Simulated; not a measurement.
# Na2AlSi, PBE: a self-consistent calculation at fixed positions

Program: an electronic-structure code (development build), plane waves with its own PAW datasets. The cell is a known structure type with other elements put in, then strained and with its atoms displaced. It was generated, and needn't be a real material.

## Input

Lengths are in Å, energies in eV and positions fractional. Keys for the starting density, mixing and convergence are left out.

```yaml
crystal:
  lattice:
    - [-0.056374, 3.279629, 3.347727]
    - [3.314509, -0.092927, 3.38428]
    - [3.298436, 3.300109, -0.076854]
  atoms:
    - { symbol: Na, position: [0.370999, 0.593912, 0.557029] }
    - { symbol: Al, position: [0.760537, 0.783534, 0.712444] }
    - { symbol: Si, position: [0.00632, 0.030743, 0.981169] }
    - { symbol: Na, position: [0.292182, 0.258603, 0.192023] }
kpoints:
  mp_grid: { grid: [5, 5, 5], shift: [0.5, 0.5, 0.0] }
magnetization:
  spin_polarized: false
scf:
  occupations: { method: fermi_dirac }
  lower_state_search: "off"
hamiltonian:
  pseudopotentials: { kind: paw }
  xc: pbe
basis:
  ecutwfc: 420
```

## Result

- Free energy: -4144.3746 eV per cell, -1036.0937 eV per atom (its zero depends on the PAW datasets)
- Energy extrapolated to zero smearing: -4144.3367 eV per cell
- Valence electrons: 25
- k-points at the start of the run: 63
- Spin: not polarised

Electrons near each atom are the smooth valence density's integral over a sphere (radii in Å: Na 1.40, Al 1.40, Si 1.40). The spheres may overlap, only waves up to 11 Å⁻¹ are summed, and the values aren't ionic charges.

| Atom | Electrons |
|---|---|
| Na 1 | 8.54 |
| Al 2 | 1.93 |
| Si 3 | 3.10 |
| Na 4 | 8.47 |

Long-wave Fourier components of the smooth valence density, as its integral over the cell times exp(-iG·r), in electrons:

| h k l | d, Å | Re | Im |
|---|---|---|---|
| 0 1 0 | 3.933 | -4.31 | -2.50 |
| 0 0 1 | 3.907 | -2.58 | -2.95 |
| 1 0 0 | 3.877 | -4.89 | -11.3 |
| 1 1 1 | 3.790 | -5.66 | 6.94 |
| 1 1 0 | 3.403 | 0.88 | 3.57 |
| 1 0 1 | 3.334 | 0.02 | 2.31 |
| 0 1 1 | 3.334 | -1.89 | -7.86 |
| 0 1 -1 | 2.423 | 11.8 | -3.97 |
| 1 0 -1 | 2.396 | 7.52 | 1.88 |
| 1 -1 0 | 2.384 | 7.21 | 4.64 |
| 1 2 1 | 2.367 | 10.6 | -4.08 |
| 2 1 1 | 2.342 | 10.6 | 2.32 |
| 1 1 2 | 2.332 | 10.8 | -0.45 |
| 1 1 -1 | 2.067 | -8.03 | -7.31 |

This state isn't known to be the ground state.
